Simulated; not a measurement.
# Ho2C2S8, PBE: a self-consistent calculation at fixed positions

Program: an electronic-structure code (development build), plane waves with its own PAW datasets. The cell is a known structure type with other elements put in, then strained and with its atoms displaced. It was generated, and needn't be a real material.

## Input

Lengths are in Å, energies in eV and positions fractional. Keys for the starting density, mixing and convergence are left out.

```yaml
crystal:
  lattice:
    - [-0.432463, 0.070975, 6.004433]
    - [6.382027, -0.010179, 0.055919]
    - [2.964264, 6.466464, 3.106212]
  atoms:
    - { symbol: Ho, position: [0.864928, 0.131106, 0.272017] }
    - { symbol: Ho, position: [0.072716, 0.837382, 0.770095] }
    - { symbol: C, position: [0.313779, 0.544793, 0.33686] }
    - { symbol: C, position: [0.649336, 0.418573, 0.708148] }
    - { symbol: S, position: [0.591108, 0.333709, 0.370027] }
    - { symbol: S, position: [0.062749, 0.734298, 0.42933] }
    - { symbol: S, position: [0.515605, 0.724363, 0.542095] }
    - { symbol: S, position: [0.929508, 0.226413, 0.570185] }
    - { symbol: S, position: [0.718882, 0.412903, 0.935565] }
    - { symbol: S, position: [0.296432, 0.129771, 0.928278] }
    - { symbol: S, position: [0.16685, 0.541234, 0.109524] }
    - { symbol: S, position: [0.755497, 0.854854, 0.092296] }
kpoints:
  mp_grid: { grid: [4, 3, 3], shift: [0.0, 0.0, 0.0] }
magnetization:
  spin_polarized: false
scf:
  occupations: { method: fermi_dirac }
  lower_state_search: "off"
hamiltonian:
  pseudopotentials: { kind: paw }
  xc: pbe
basis:
  ecutwfc: 420
```

## Result

- Free energy: -30347.1734 eV per cell, -2528.9311 eV per atom (its zero depends on the PAW datasets)
- Energy extrapolated to zero smearing: -30346.5160 eV per cell
- Valence electrons: 98
- k-points at the start of the run: 19
- Spin: not polarised

Electrons near each atom are the smooth valence density's integral over a sphere (radii in Å: Ho 1.40, C 1.06, S 1.32). The spheres may overlap, only waves up to 11 Å⁻¹ are summed, and the values aren't ionic charges.

| Atom | Electrons |
|---|---|
| Ho 1 | 19.22 |
| Ho 2 | 18.90 |
| C 3 | 3.16 |
| C 4 | 3.27 |
| S 5 | 5.28 |
| S 6 | 5.13 |
| S 7 | 5.10 |
| S 8 | 5.12 |
| S 9 | 5.23 |
| S 10 | 5.02 |
| S 11 | 5.11 |
| S 12 | 5.11 |

Long-wave Fourier components of the smooth valence density, as its integral over the cell times exp(-iG·r), in electrons:

| h k l | d, Å | Re | Im |
|---|---|---|---|
| 0 0 1 | 6.435 | -2.92 | -3.74 |
| 0 1 0 | 5.712 | 10.2 | 1.06 |
| 0 1 1 | 5.705 | -18.7 | 0.97 |
| 1 0 1 | 5.493 | 17.2 | -0.92 |
| 1 0 0 | 5.395 | 24.6 | 9.08 |
| 1 -1 0 | 4.514 | -0.65 | -1.85 |
| 1 1 1 | 4.239 | -6.07 | 1.32 |
| 1 -1 1 | 3.729 | 37.0 | -3.94 |
| 1 -1 -1 | 3.663 | -31.0 | -11.7 |
| 1 1 2 | 3.565 | -33.2 | 0.28 |
| 0 1 -1 | 3.561 | 20.0 | 1.31 |
| 0 1 2 | 3.555 | -10.6 | 3.34 |
| 1 0 2 | 3.530 | -18.0 | -1.78 |
| 1 1 0 | 3.515 | 33.1 | 9.28 |

This state isn't known to be the ground state.
